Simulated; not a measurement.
# I2O4V2As2, r2SCAN: a self-consistent calculation at fixed positions

Program: an electronic-structure code (development build), plane waves with its own PAW datasets. The cell is a known structure type with other elements put in, at an estimated volume. It was generated, and needn't be a real material.

## Input

Lengths are in Å, energies in eV and positions fractional. Keys for the starting density, mixing and convergence are left out.

```yaml
crystal:
  lattice:
    - [5.293047, 0.0, 0.0]
    - [2.646523, -6.099672, 0.0]
    - [0.0, 0.0, -5.170462]
  atoms:
    - { symbol: I, position: [0.7445, 0.511, 0.75] }
    - { symbol: I, position: [0.2555, 0.489, 0.25] }
    - { symbol: O, position: [0.247, 0.0, 0.0] }
    - { symbol: O, position: [0.753, 0.0, 0.5] }
    - { symbol: O, position: [0.753, 0.0, 0.0] }
    - { symbol: O, position: [0.247, 0.0, 0.5] }
    - { symbol: V, position: [0.405, 0.19, 0.75] }
    - { symbol: V, position: [0.595, 0.81, 0.25] }
    - { symbol: As, position: [0.0739, 0.8522, 0.75] }
    - { symbol: As, position: [0.9261, 0.1478, 0.25] }
kpoints:
  mp_grid: { grid: [4, 3, 4], shift: [0.0, 0.5, 0.5] }
magnetization:
  spin_polarized: false
scf:
  occupations: { method: cold, width: 0.0174 }
  lower_state_search: "off"
hamiltonian:
  pseudopotentials: { kind: paw }
  xc: r2scan
basis:
  ecutwfc: 500
```

## Result

- Free energy: -32890.1278 eV per cell, -3289.0128 eV per atom (its zero depends on the PAW datasets)
- Energy extrapolated to zero smearing: -32890.1277 eV per cell
- Valence electrons: 114
- k-points at the start of the run: 14
- Spin: not polarised

Electrons near each atom are the smooth valence density's integral over a sphere (radii in Å: I 1.40, O 0.95, V 1.40, As 1.40). The spheres may overlap, only waves up to 11 Å⁻¹ are summed, and the values aren't ionic charges.

| Atom | Electrons |
|---|---|
| I 1 | 15.13 |
| I 2 | 15.13 |
| O 3 | 5.69 |
| O 4 | 5.69 |
| O 5 | 5.69 |
| O 6 | 5.69 |
| V 7 | 11.83 |
| V 8 | 11.83 |
| As 9 | 14.08 |
| As 10 | 14.08 |

Long-wave Fourier components of the smooth valence density, as its integral over the cell times exp(-iG·r), in electrons:

| h k l | d, Å | Re | Im |
|---|---|---|---|
| 0 1 0 | 6.100 | 17.1 | 0.00 |
| 1 0 0 | 4.856 | 4.01 | 0.00 |
| 1 1 0 | 4.856 | 4.01 | 0.00 |
| 0 1 1 | 3.944 | -2.09 | 0.00 |
| 0 1 -1 | 3.944 | 2.09 | 0.00 |
| 1 0 1 | 3.539 | -2.83 | 0.00 |
| 1 0 -1 | 3.539 | 2.83 | 0.00 |
| 1 1 1 | 3.539 | 2.83 | 0.00 |
| 1 1 -1 | 3.539 | -2.83 | 0.00 |
| 1 2 0 | 3.225 | 9.67 | 0.00 |
| 1 -1 0 | 3.225 | 9.68 | 0.00 |
| 0 2 0 | 3.050 | 20.5 | 0.00 |
| 1 2 1 | 2.736 | -51.9 | 0.00 |
| 1 2 -1 | 2.736 | 51.9 | 0.00 |

This state isn't known to be the ground state.
